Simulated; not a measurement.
# RbTm2F7, PBE: a self-consistent calculation at fixed positions

Program: an electronic-structure code (development build), plane waves with its own PAW datasets. The cell is a known structure type with other elements put in, then strained and with its atoms displaced. It was generated, and needn't be a real material.

## Input

Lengths are in Å, energies in eV and positions fractional. Keys for the starting density, mixing and convergence are left out.

```yaml
crystal:
  lattice:
    - [6.515058, -0.061451, 0.054287]
    - [-0.039697, 4.24797, 0.069922]
    - [-2.761157, 0.122447, 5.920457]
  atoms:
    - { symbol: Rb, position: [0.507506, 0.502966, 0.980923] }
    - { symbol: Tm, position: [0.201569, 0.028973, 0.302575] }
    - { symbol: Tm, position: [0.819636, 0.022287, 0.677403] }
    - { symbol: F, position: [0.514685, 0.93215, 0.323885] }
    - { symbol: F, position: [0.475063, 0.037571, 0.672188] }
    - { symbol: F, position: [0.141162, 0.9399, 0.902486] }
    - { symbol: F, position: [0.817831, 0.98314, 0.066095] }
    - { symbol: F, position: [0.169349, 0.560171, 0.233572] }
    - { symbol: F, position: [0.811751, 0.5008, 0.710685] }
    - { symbol: F, position: [0.985224, 0.913996, 0.469792] }
kpoints:
  mp_grid: { grid: [3, 4, 3], shift: [0.5, 0.5, 0.5] }
magnetization:
  spin_polarized: false
scf:
  occupations: { method: fermi_dirac }
  lower_state_search: "off"
hamiltonian:
  pseudopotentials: { kind: paw }
  xc: pbe
basis:
  ecutwfc: 420
```

## Result

- Free energy: -34762.7101 eV per cell, -3476.2710 eV per atom (its zero depends on the PAW datasets)
- Energy extrapolated to zero smearing: -34762.1858 eV per cell
- Valence electrons: 104
- k-points at the start of the run: 18
- Spin: not polarised

Electrons near each atom are the smooth valence density's integral over a sphere (radii in Å: Rb 1.40, Tm 1.40, F 0.96). The spheres may overlap, only waves up to 11 Å⁻¹ are summed, and the values aren't ionic charges.

| Atom | Electrons |
|---|---|
| Rb 1 | 7.44 |
| Tm 2 | 21.01 |
| Tm 3 | 21.07 |
| F 4 | 6.76 |
| F 5 | 6.72 |
| F 6 | 6.74 |
| F 7 | 6.68 |
| F 8 | 6.75 |
| F 9 | 6.76 |
| F 10 | 6.76 |

Long-wave Fourier components of the smooth valence density, as its integral over the cell times exp(-iG·r), in electrons:

| h k l | d, Å | Re | Im |
|---|---|---|---|
| 0 0 1 | 5.941 | -10.3 | -0.47 |
| 1 0 0 | 5.927 | 13.6 | 0.85 |
| 1 0 -1 | 5.485 | 31.4 | -3.06 |
| 0 1 0 | 4.246 | 47.6 | 4.06 |
| 1 0 1 | 3.528 | -38.5 | -1.80 |
| 0 1 1 | 3.509 | -12.7 | -0.22 |
| 1 -1 0 | 3.457 | 10.4 | -3.13 |
| 1 1 0 | 3.446 | 13.4 | 2.28 |
| 1 -1 -1 | 3.413 | 13.9 | 3.12 |
| 0 1 -1 | 3.402 | -21.1 | 2.65 |
| 1 1 -1 | 3.304 | 21.4 | -5.61 |
| 1 0 -2 | 3.250 | -31.9 | 7.69 |
| 2 0 -1 | 3.243 | 25.1 | -8.88 |
| 0 0 2 | 2.970 | -23.7 | -2.53 |

This state isn't known to be the ground state.
